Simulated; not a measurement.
# LaPb3, PBE: a self-consistent calculation at fixed positions

Program: an electronic-structure code (development build), plane waves with its own PAW datasets. The cell is a known structure type with other elements put in, at an estimated volume. It was generated, and needn't be a real material.

## Input

Lengths are in Å, energies in eV and positions fractional. Keys for the starting density, mixing and convergence are left out.

```yaml
crystal:
  lattice:
    - [4.844565, 0.0, 0.0]
    - [0.0, 4.844565, 0.0]
    - [0.0, 0.0, 4.844565]
  atoms:
    - { symbol: La, position: [0.0, 0.0, 0.0] }
    - { symbol: Pb, position: [0.0, 0.5, 0.5] }
    - { symbol: Pb, position: [0.5, 0.0, 0.5] }
    - { symbol: Pb, position: [0.5, 0.5, 0.0] }
kpoints:
  mp_grid: { grid: [4, 4, 4], shift: [0.0, 0.0, 0.0] }
magnetization:
  spin_polarized: false
scf:
  occupations: { method: fermi_dirac, width: 0.0296 }
  lower_state_search: "off"
hamiltonian:
  pseudopotentials: { kind: paw }
  xc: pbe
basis:
  ecutwfc: 420
```

## Result

- Free energy: -41970.8457 eV per cell, -10492.7114 eV per atom (its zero depends on the PAW datasets)
- Energy extrapolated to zero smearing: -41970.8370 eV per cell
- Valence electrons: 53
- k-points at the start of the run: 10
- Spin: not polarised

Electrons near each atom are the smooth valence density's integral over a sphere (radii in Å: La 1.40, Pb 1.40). The spheres may overlap, only waves up to 11 Å⁻¹ are summed, and the values aren't ionic charges.

| Atom | Electrons |
|---|---|
| La 1 | 8.25 |
| Pb 2 | 12.09 |
| Pb 3 | 12.09 |
| Pb 4 | 12.09 |

Long-wave Fourier components of the smooth valence density, as its integral over the cell times exp(-iG·r), in electrons:

| h k l | d, Å | Re | Im |
|---|---|---|---|
| 0 0 1 | 4.845 | -3.57 | 0.00 |
| 0 1 0 | 4.845 | -3.57 | 0.00 |
| 1 0 0 | 4.845 | -3.57 | 0.00 |
| 0 1 1 | 3.426 | -3.67 | 0.00 |
| 0 1 -1 | 3.426 | -3.67 | 0.00 |
| 1 0 1 | 3.426 | -3.67 | 0.00 |
| 1 0 -1 | 3.426 | -3.67 | 0.00 |
| 1 1 0 | 3.426 | -3.67 | 0.00 |
| 1 -1 0 | 3.426 | -3.67 | 0.00 |
| 1 1 1 | 2.797 | 24.2 | 0.00 |
| 1 1 -1 | 2.797 | 24.2 | 0.00 |
| 1 -1 1 | 2.797 | 24.2 | 0.00 |
| 1 -1 -1 | 2.797 | 24.2 | 0.00 |
| 0 0 2 | 2.422 | 19.8 | 0.00 |

This state isn't known to be the ground state.
